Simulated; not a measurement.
# Si2Pd2Y, PBE with spin-orbit coupling: a self-consistent calculation at fixed positions

Program: an electronic-structure code (development build), plane waves with its own PAW datasets. The cell is a known structure type with other elements put in, then strained and with its atoms displaced. It was generated, and needn't be a real material.

## Input

Lengths are in Å, energies in eV and positions fractional. Keys for the starting density, mixing and convergence are left out.

```yaml
crystal:
  lattice:
    - [0.015091, 4.118066, -0.001497]
    - [4.152108, 0.015091, 0.016468]
    - [2.064666, 2.0683, -4.718559]
  atoms:
    - { symbol: Si, position: [0.370692, 0.378885, 0.251125] }
    - { symbol: Si, position: [0.621262, 0.617633, 0.755484] }
    - { symbol: Pd, position: [0.731563, 0.252754, 0.508841], spin: 1, spin_axis: [0.37199, 0.37265, -0.85015] }
    - { symbol: Pd, position: [0.249293, 0.74718, 0.499597], spin: 1, spin_axis: [0.37199, 0.37265, -0.85015] }
    - { symbol: "Y", position: [0.004696, 0.006309, 0.998962] }
kpoints:
  mp_grid: { grid: [5, 5, 4], shift: [0.0, 0.0, 0.5] }
magnetization:
  noncollinear: true
  spin_orbit: true
scf:
  occupations: { method: fermi_dirac, width: 0.0146 }
hamiltonian:
  pseudopotentials: { kind: paw_fr }
  xc: pbe
basis:
  ecutwfc: 420
```

## Result

- Free energy: -19075.2760 eV per cell, -3815.0552 eV per atom (its zero depends on the PAW datasets)
- Energy extrapolated to zero smearing: -19075.2755 eV per cell
- Valence electrons: 55
- k-points at the start of the run: 100
- Spin: spinor wavefunctions, with every site's spin moment under 0.01 μB

Electrons near each atom are the smooth valence density's integral over a sphere (radii in Å: Si 1.40, Pd 1.40, Y 1.40). The spheres may overlap, only waves up to 11 Å⁻¹ are summed, and the values aren't ionic charges.

| Atom | Electrons |
|---|---|
| Si 1 | 3.91 |
| Si 2 | 3.93 |
| Pd 3 | 17.74 |
| Pd 4 | 17.73 |
| Y 5 | 8.88 |

Long-wave Fourier components of the smooth valence density, as its integral over the cell times exp(-iG·r), in electrons:

| h k l | d, Å | Re | Im |
|---|---|---|---|
| 0 0 1 | 4.726 | -21.9 | 0.84 |
| 0 1 0 | 3.813 | 3.46 | -0.30 |
| 0 1 1 | 3.790 | 5.35 | -0.23 |
| 1 0 1 | 3.776 | 4.71 | -0.14 |
| 1 0 0 | 3.774 | 2.51 | -0.36 |
| 1 1 1 | 2.934 | -15.8 | -1.07 |
| 1 -1 0 | 2.913 | -15.6 | -1.29 |
| 0 1 -1 | 2.519 | 4.65 | -0.17 |
| 1 0 2 | 2.503 | 4.89 | -0.08 |
| 1 0 -1 | 2.501 | 6.49 | 0.03 |
| 0 1 2 | 2.500 | 3.36 | -0.05 |
| 1 1 0 | 2.499 | 23.7 | 0.91 |
| 1 1 2 | 2.487 | 23.6 | -0.08 |
| 1 -1 1 | 2.487 | 23.6 | 0.73 |

This state isn't known to be the ground state.
